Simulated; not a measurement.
# Ca2Sn2B4O11, r2SCAN: a self-consistent calculation at fixed positions

Program: an electronic-structure code (development build), plane waves with its own PAW datasets. The cell is a crystal's, with a point defect. It was generated, and needn't be a real material.

## Input

Lengths are in Å, energies in eV and positions fractional. Keys for the starting density, mixing and convergence are left out.

```yaml
crystal:
  lattice:
    - [7.425474, 4.281953, 0.008857]
    - [-2.475826, 4.283111, 0.001925]
    - [-2.471668, 1.432553, 5.470031]
  atoms:
    - { symbol: Ca, position: [0.993808, 0.994596, 0.010125] }
    - { symbol: Ca, position: [0.492786, 0.502019, 0.99802] }
    - { symbol: Sn, position: [0.2448, 0.263965, 0.496807] }
    - { symbol: Sn, position: [0.750138, 0.767574, 0.49368] }
    - { symbol: B, position: [0.10772, 0.651732, 0.718711] }
    - { symbol: B, position: [0.608424, 0.152193, 0.726859] }
    - { symbol: B, position: [0.391887, 0.855584, 0.287574] }
    - { symbol: B, position: [0.880644, 0.356409, 0.273032] }
    - { symbol: O, position: [0.259054, 0.462617, 0.717232] }
    - { symbol: O, position: [0.15462, 0.933147, 0.729066] }
    - { symbol: O, position: [0.622399, 0.42448, 0.708214] }
    - { symbol: O, position: [0.469363, 0.00871, 0.732204] }
    - { symbol: O, position: [0.956848, 0.515393, 0.716561] }
    - { symbol: O, position: [0.244926, 0.027883, 0.285097] }
    - { symbol: O, position: [0.74931, 0.543079, 0.269712] }
    - { symbol: O, position: [0.359878, 0.57171, 0.282077] }
    - { symbol: O, position: [0.856281, 0.104278, 0.265161] }
    - { symbol: O, position: [0.028676, 0.476458, 0.265693] }
    - { symbol: O, position: [0.530872, 0.975544, 0.276854] }
kpoints:
  mp_grid: { grid: [2, 4, 4], shift: [0.5, 0.5, 0.0] }
magnetization:
  spin_polarized: false
scf:
  occupations: { method: fermi_dirac }
  lower_state_search: "off"
hamiltonian:
  pseudopotentials: { kind: paw }
  xc: r2scan
basis:
  ecutwfc: 500
```

## Result

- Free energy: -22616.6881 eV per cell, -1190.3520 eV per atom (its zero depends on the PAW datasets)
- Energy extrapolated to zero smearing: -22616.6881 eV per cell
- Valence electrons: 126
- k-points at the start of the run: 16
- Spin: not polarised

Electrons near each atom are the smooth valence density's integral over a sphere (radii in Å: Ca 1.40, Sn 1.40, B 1.15, O 0.95). The spheres may overlap, only waves up to 11 Å⁻¹ are summed, and the values aren't ionic charges.

| Atom | Electrons |
|---|---|
| Ca 1 | 8.37 |
| Ca 2 | 8.42 |
| Sn 3 | 12.82 |
| Sn 4 | 12.50 |
| B 5 | 3.89 |
| B 6 | 4.44 |
| B 7 | 4.73 |
| B 8 | 5.37 |
| O 9 | 5.81 |
| O 10 | 5.86 |
| O 11 | 5.93 |
| O 12 | 5.88 |
| O 13 | 5.85 |
| O 14 | 5.81 |
| O 15 | 5.85 |
| O 16 | 5.89 |
| O 17 | 6.02 |
| O 18 | 5.93 |
| O 19 | 5.97 |

Long-wave Fourier components of the smooth valence density, as its integral over the cell times exp(-iG·r), in electrons:

| h k l | d, Å | Re | Im |
|---|---|---|---|
| 1 0 0 | 8.298 | -1.04 | -5.83 |
| 0 0 1 | 5.471 | -18.5 | -6.71 |
| 1 0 -1 | 5.207 | -5.76 | 3.50 |
| 0 1 1 | 4.509 | 2.43 | -4.11 |
| 0 1 0 | 4.506 | -5.17 | -1.37 |
| 2 0 0 | 4.149 | -5.57 | 1.72 |
| 1 -1 -1 | 4.147 | -16.4 | -0.03 |
| 1 1 0 | 4.142 | -10.2 | -4.63 |
| 1 0 1 | 4.117 | 6.50 | -0.60 |
| 1 -1 0 | 3.800 | 14.5 | -1.98 |
| 1 1 1 | 3.799 | 20.7 | 1.22 |
| 2 0 -1 | 3.796 | 16.1 | -3.52 |
| 2 -1 -1 | 3.225 | -2.03 | -3.70 |
| 2 1 0 | 3.221 | 2.49 | -1.39 |

This state isn't known to be the ground state.
